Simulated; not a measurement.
# LaPb3, r2SCAN: a self-consistent calculation at fixed positions

Program: an electronic-structure code (development build), plane waves with its own PAW datasets. The cell is a known structure type with other elements put in, then strained and with its atoms displaced. It was generated, and needn't be a real material.

## Input

Lengths are in Å, energies in eV and positions fractional. Keys for the starting density, mixing and convergence are left out.

```yaml
crystal:
  lattice:
    - [4.877768, -0.003136, -0.011461]
    - [-0.003136, 4.87591, 0.005001]
    - [-0.011461, 0.005001, 4.861263]
  atoms:
    - { symbol: La, position: [0.956473, 0.085541, 0.992041] }
    - { symbol: Pb, position: [0.958094, 0.475217, 0.501842] }
    - { symbol: Pb, position: [0.486237, 0.966105, 0.55459] }
    - { symbol: Pb, position: [0.486871, 0.554871, 0.926037] }
kpoints:
  mp_grid: { grid: [4, 4, 4], shift: [0.0, 0.0, 0.0] }
magnetization:
  spin_polarized: false
scf:
  occupations: { method: tetrahedron }
  lower_state_search: "off"
hamiltonian:
  pseudopotentials: { kind: paw }
  xc: r2scan
basis:
  ecutwfc: 500
```

## Result

- Free energy: -42028.0686 eV per cell, -10507.0172 eV per atom (its zero depends on the PAW datasets)
- Valence electrons: 53
- k-points at the start of the run: 36
- Spin: not polarised

Electrons near each atom are the smooth valence density's integral over a sphere (radii in Å: La 1.40, Pb 1.40). The spheres may overlap, only waves up to 11 Å⁻¹ are summed, and the values aren't ionic charges.

| Atom | Electrons |
|---|---|
| La 1 | 8.27 |
| Pb 2 | 12.14 |
| Pb 3 | 12.20 |
| Pb 4 | 12.19 |

Long-wave Fourier components of the smooth valence density, as its integral over the cell times exp(-iG·r), in electrons:

| h k l | d, Å | Re | Im |
|---|---|---|---|
| 1 0 0 | 4.878 | -4.16 | 2.92 |
| 0 1 0 | 4.876 | -4.12 | 0.54 |
| 0 0 1 | 4.861 | -4.17 | 8.90 |
| 1 0 -1 | 3.451 | -3.64 | 5.52 |
| 1 -1 0 | 3.451 | -5.94 | 7.29 |
| 1 1 0 | 3.446 | -3.06 | -9.52 |
| 0 1 1 | 3.446 | -4.27 | -0.95 |
| 0 1 -1 | 3.439 | -0.84 | 0.34 |
| 1 0 1 | 3.435 | -2.74 | -7.13 |
| 1 -1 -1 | 2.820 | 23.4 | 4.51 |
| 1 1 -1 | 2.814 | 20.5 | 1.37 |
| 1 1 1 | 2.809 | 23.6 | 3.13 |
| 1 -1 1 | 2.808 | 19.7 | 5.57 |
| 2 0 0 | 2.439 | 18.7 | 6.26 |

This state isn't known to be the ground state.
